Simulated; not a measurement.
# Au2I6Cs2, PBE: a self-consistent calculation at fixed positions

Program: an electronic-structure code (development build), plane waves with its own PAW datasets. The cell is a slab in vacuum. It was generated, and needn't be a real material.

## Input

Lengths are in Å, energies in eV and positions fractional. Keys for the starting density, mixing and convergence are left out.

```yaml
crystal:
  lattice:
    - [8.41556, 0.0, 0.0]
    - [0.321257, 8.146139, 0.0]
    - [0.0, 0.0, 20.45709937]
  atoms:
    - { symbol: Au, position: [0.583685, 0.590375, 0.57039307] }
    - { symbol: Au, position: [0.10565, 0.107083, 0.58449632] }
    - { symbol: I, position: [0.865189, 0.827156, 0.58347145] }
    - { symbol: I, position: [0.843029, 0.387178, 0.58100711] }
    - { symbol: I, position: [0.349799, 0.359128, 0.56810196] }
    - { symbol: I, position: [0.412141, 0.808158, 0.58090709] }
    - { symbol: I, position: [0.109807, 0.139265, 0.44408202] }
    - { symbol: I, position: [0.587993, 0.589503, 0.41550368] }
    - { symbol: Cs, position: [0.102229, 0.582617, 0.43493063] }
    - { symbol: Cs, position: [0.625765, 0.127769, 0.4425476] }
kpoints:
  mp_grid: { grid: [2, 3, 1], shift: [0.5, 0.0, 0.0] }
magnetization:
  spin_polarized: false
scf:
  occupations: { method: fermi_dirac }
  lower_state_search: "off"
hamiltonian:
  pseudopotentials: { kind: paw }
  xc: pbe
efield:
  axis: 3
  dipole_correction: true
basis:
  ecutwfc: 420
```

## Result

- Free energy: -82721.4748 eV per cell, -8272.1475 eV per atom (its zero depends on the PAW datasets)
- Energy extrapolated to zero smearing: -82721.3736 eV per cell
- Valence electrons: 158
- k-points at the start of the run: 3
- Spin: not polarised

Electrons near each atom are the smooth valence density's integral over a sphere (radii in Å: Au 1.40, I 1.40, Cs 1.40). The spheres may overlap, only waves up to 11 Å⁻¹ are summed, and the values aren't ionic charges.

| Atom | Electrons |
|---|---|
| Au 1 | 18.05 |
| Au 2 | 17.57 |
| I 3 | 14.99 |
| I 4 | 15.07 |
| I 5 | 15.03 |
| I 6 | 15.34 |
| I 7 | 15.06 |
| I 8 | 15.07 |
| Cs 9 | 6.68 |
| Cs 10 | 6.67 |

Long-wave Fourier components of the smooth valence density, as the integral over the cell of the density times exp(-iG·r), in electrons:

| h k l | d, Å | Re | Im |
|---|---|---|---|
| 0 0 1 | 20.457 | -139 | 28.5 |
| 0 0 2 | 10.229 | 87.7 | -47.8 |
| 1 0 0 | 8.409 | -5.50 | 1.08 |
| 0 1 0 | 8.146 | -14.6 | -0.60 |
| 1 0 1 | 7.778 | 4.42 | 1.67 |
| 1 0 -1 | 7.778 | 5.31 | -1.89 |
| 0 1 1 | 7.568 | 9.90 | 2.84 |
| 0 1 -1 | 7.568 | 15.6 | 0.56 |
| 0 0 3 | 6.819 | -22.3 | 52.3 |
| 1 0 2 | 6.496 | -2.08 | -3.73 |
| 1 0 -2 | 6.496 | -4.21 | -0.79 |
| 0 1 2 | 6.372 | -2.41 | -4.84 |
| 0 1 -2 | 6.372 | -13.1 | -3.94 |
| 1 1 0 | 5.970 | 11.2 | -47.5 |

This state isn't known to be the ground state.
